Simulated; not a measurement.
# ClZn, r2SCAN: a self-consistent calculation at fixed positions

Program: an electronic-structure code (development build), plane waves with its own PAW datasets. The cell is a known structure type with other elements put in, then strained and with its atoms displaced. It was generated, and needn't be a real material.

## Input

Lengths are in Å, energies in eV and positions fractional. Keys for the starting density, mixing and convergence are left out.

```yaml
crystal:
  lattice:
    - [3.323904, 0.001106, -0.019947]
    - [0.001106, 3.299032, 0.019815]
    - [-0.019947, 0.019815, 3.309647]
  atoms:
    - { symbol: Cl, position: [0.115917, 0.089545, 0.929604] }
    - { symbol: Zn, position: [0.428856, 0.411434, 0.551542] }
kpoints:
  mp_grid: { grid: [5, 6, 5], shift: [0.5, 0.0, 0.0] }
magnetization:
  spin_polarized: false
scf:
  occupations: { method: fermi_dirac }
  lower_state_search: "off"
hamiltonian:
  pseudopotentials: { kind: paw }
  xc: r2scan
basis:
  ecutwfc: 500
```

## Result

- Free energy: -4408.6170 eV per cell, -2204.3085 eV per atom (its zero depends on the PAW datasets)
- Energy extrapolated to zero smearing: -4408.5950 eV per cell
- Valence electrons: 19
- k-points at the start of the run: 76
- Spin: not polarised

Electrons near each atom are the smooth valence density's integral over a sphere (radii in Å: Cl 1.28, Zn 1.40). The spheres may overlap, only waves up to 11 Å⁻¹ are summed, and the values aren't ionic charges.

| Atom | Electrons |
|---|---|
| Cl 1 | 6.48 |
| Zn 2 | 11.55 |

Long-wave Fourier components of the smooth valence density, as its integral over the cell times exp(-iG·r), in electrons:

| h k l | d, Å | Re | Im |
|---|---|---|---|
| 1 0 0 | 3.324 | -5.04 | -6.44 |
| 0 0 1 | 3.309 | -4.81 | 4.49 |
| 0 1 0 | 3.299 | -4.18 | -6.74 |
| 1 0 -1 | 2.359 | 6.04 | 2.94 |
| 0 1 1 | 2.350 | 9.32 | 1.40 |
| 1 1 0 | 2.342 | 4.43 | 3.92 |
| 1 -1 0 | 2.341 | 9.41 | -1.16 |
| 1 0 1 | 2.331 | 9.29 | 0.26 |
| 0 1 -1 | 2.322 | 5.70 | 3.66 |
| 1 -1 -1 | 1.926 | -5.13 | -2.04 |
| 1 1 1 | 1.912 | -4.07 | -4.79 |
| 1 1 -1 | 1.912 | -1.70 | -7.14 |
| 1 -1 1 | 1.896 | -4.51 | 2.92 |
| 2 0 0 | 1.662 | 3.41 | 3.72 |

This state isn't known to be the ground state.
